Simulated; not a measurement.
# NaO2Ir, a composed functional: a self-consistent calculation at fixed positions

Program: an electronic-structure code (development build), plane waves with its own PAW datasets. The cell is a known structure type with other elements put in, then strained and with its atoms displaced. It was generated, and needn't be a real material.

## Input

Lengths are in Å, energies in eV and positions fractional. Keys for the starting density, mixing and convergence are left out.

```yaml
crystal:
  lattice:
    - [3.139766, -0.004606, -0.00145]
    - [-1.573872, 2.728784, -0.006416]
    - [0.000236, -1.83143, 5.313198]
  atoms:
    - { symbol: Na, position: [0.99528, 0.044951, 0.001411] }
    - { symbol: O, position: [0.244242, 0.530628, 0.746459] }
    - { symbol: O, position: [0.798444, 0.562762, 0.333106] }
    - { symbol: Ir, position: [0.531532, 0.020923, 0.508654] }
kpoints:
  mp_grid: { grid: [7, 7, 4], shift: [0.5, 0.0, 0.0] }
magnetization:
  spin_polarized: false
scf:
  occupations: { method: fermi_dirac }
  lower_state_search: "off"
hamiltonian:
  pseudopotentials: { kind: paw }
  xc:
    exchange: { pbe: { weight: 1.0, kappa: 0.941, mu: 0.2302 } }
    correlation: lda
basis:
  ecutwfc: 420
```

## Result

- Free energy: -14697.5879 eV per cell, -3674.3970 eV per atom (its zero depends on the PAW datasets)
- Energy extrapolated to zero smearing: -14697.5878 eV per cell
- Valence electrons: 38
- k-points at the start of the run: 99
- Spin: not polarised

Electrons near each atom are the smooth valence density's integral over a sphere (radii in Å: Na 1.40, O 0.95, Ir 1.40). The spheres may overlap, only waves up to 11 Å⁻¹ are summed, and the values aren't ionic charges.

| Atom | Electrons |
|---|---|
| Na 1 | 8.50 |
| O 2 | 5.70 |
| O 3 | 5.76 |
| Ir 4 | 16.16 |

Long-wave Fourier components of the smooth valence density, as its integral over the cell times exp(-iG·r), in electrons:

| h k l | d, Å | Re | Im |
|---|---|---|---|
| 0 0 1 | 5.308 | -8.93 | 1.47 |
| 0 1 -1 | 2.690 | -1.37 | -1.07 |
| 1 -1 0 | 2.685 | -3.42 | 2.49 |
| 1 0 0 | 2.677 | -0.98 | 1.71 |
| 0 0 2 | 2.654 | 8.68 | 2.37 |
| 1 -1 1 | 2.579 | 6.83 | 1.54 |
| 0 1 0 | 2.575 | 6.75 | -0.52 |
| 1 0 -1 | 2.575 | 6.67 | -1.92 |
| 0 1 -2 | 2.255 | 18.9 | -0.39 |
| 1 -1 -1 | 2.247 | 18.8 | 4.44 |
| 1 0 1 | 2.241 | 18.4 | -3.97 |
| 1 -1 2 | 2.072 | 2.54 | 1.46 |
| 1 0 -2 | 2.071 | 1.42 | 1.63 |
| 0 1 1 | 2.066 | 1.09 | -1.60 |

This state isn't known to be the ground state.
